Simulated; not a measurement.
# Ge4Rh4Tb4, a composed functional: a self-consistent calculation at fixed positions

Program: an electronic-structure code (development build), plane waves with its own PAW datasets. The cell is a known structure type with other elements put in, at an estimated volume. It was generated, and needn't be a real material.

## Input

Lengths are in Å, energies in eV and positions fractional. Keys for the starting density, mixing and convergence are left out.

```yaml
crystal:
  lattice:
    - [6.787548, 0.0, 0.0]
    - [0.0, 4.248263, 0.0]
    - [0.0, 0.0, 7.550341]
  atoms:
    - { symbol: Ge, position: [0.788, 0.25, 0.607] }
    - { symbol: Ge, position: [0.712, 0.75, 0.107] }
    - { symbol: Ge, position: [0.288, 0.25, 0.893] }
    - { symbol: Ge, position: [0.212, 0.75, 0.393] }
    - { symbol: Rh, position: [0.155, 0.25, 0.561] }
    - { symbol: Rh, position: [0.345, 0.75, 0.061] }
    - { symbol: Rh, position: [0.655, 0.25, 0.939] }
    - { symbol: Rh, position: [0.845, 0.75, 0.439] }
    - { symbol: Tb, position: [0.506, 0.25, 0.301] }
    - { symbol: Tb, position: [0.994, 0.75, 0.801] }
    - { symbol: Tb, position: [0.006, 0.25, 0.199] }
    - { symbol: Tb, position: [0.494, 0.75, 0.699] }
kpoints:
  mp_grid: { grid: [3, 4, 3], shift: [0.5, 0.5, 0.5] }
magnetization:
  spin_polarized: false
scf:
  occupations: { method: cold, width: 0.033 }
hamiltonian:
  pseudopotentials: { kind: paw }
  xc: { exchange: r2scan, correlation: pbe }
basis:
  ecutwfc: 500
```

## Result

- Free energy: -82679.9363 eV per cell, -6889.9947 eV per atom (its zero depends on the PAW datasets)
- Energy extrapolated to zero smearing: -82679.9371 eV per cell
- Valence electrons: 200
- k-points at the start of the run: 18 (the crystal's symmetry wasn't imposed)
- Spin: not polarised

Electrons near each atom are the smooth valence density's integral over a sphere (radii in Å: Ge 1.40, Rh 1.40, Tb 1.40). The spheres may overlap, only waves up to 11 Å⁻¹ are summed, and the values aren't ionic charges.

| Atom | Electrons |
|---|---|
| Ge 1 | 13.33 |
| Ge 2 | 13.33 |
| Ge 3 | 13.33 |
| Ge 4 | 13.33 |
| Rh 5 | 16.48 |
| Rh 6 | 16.48 |
| Rh 7 | 16.48 |
| Rh 8 | 16.48 |
| Tb 9 | 16.85 |
| Tb 10 | 16.85 |
| Tb 11 | 16.85 |
| Tb 12 | 16.85 |

Long-wave Fourier components of the smooth valence density, as its integral over the cell times exp(-iG·r), in electrons:

| h k l | d, Å | Re | Im |
|---|---|---|---|
| 1 0 1 | 5.048 | -19.4 | 0.00 |
| 1 0 -1 | 5.048 | -19.4 | 0.00 |
| 0 0 2 | 3.775 | 2.89 | 0.00 |
| 0 1 1 | 3.702 | -4.93 | 0.00 |
| 0 1 -1 | 3.702 | 4.93 | 0.00 |
| 2 0 0 | 3.394 | -4.08 | 0.00 |
| 1 0 2 | 3.299 | 11.1 | 0.00 |
| 1 0 -2 | 3.299 | -11.1 | 0.00 |
| 1 1 1 | 3.250 | 3.81 | 0.00 |
| 1 1 -1 | 3.250 | 3.81 | 0.00 |
| 1 -1 1 | 3.250 | -3.81 | 0.00 |
| 1 -1 -1 | 3.250 | -3.81 | 0.00 |
| 2 0 1 | 3.095 | 0.61 | 0.00 |
| 2 0 -1 | 3.095 | -0.61 | 0.00 |

This state isn't known to be the ground state.
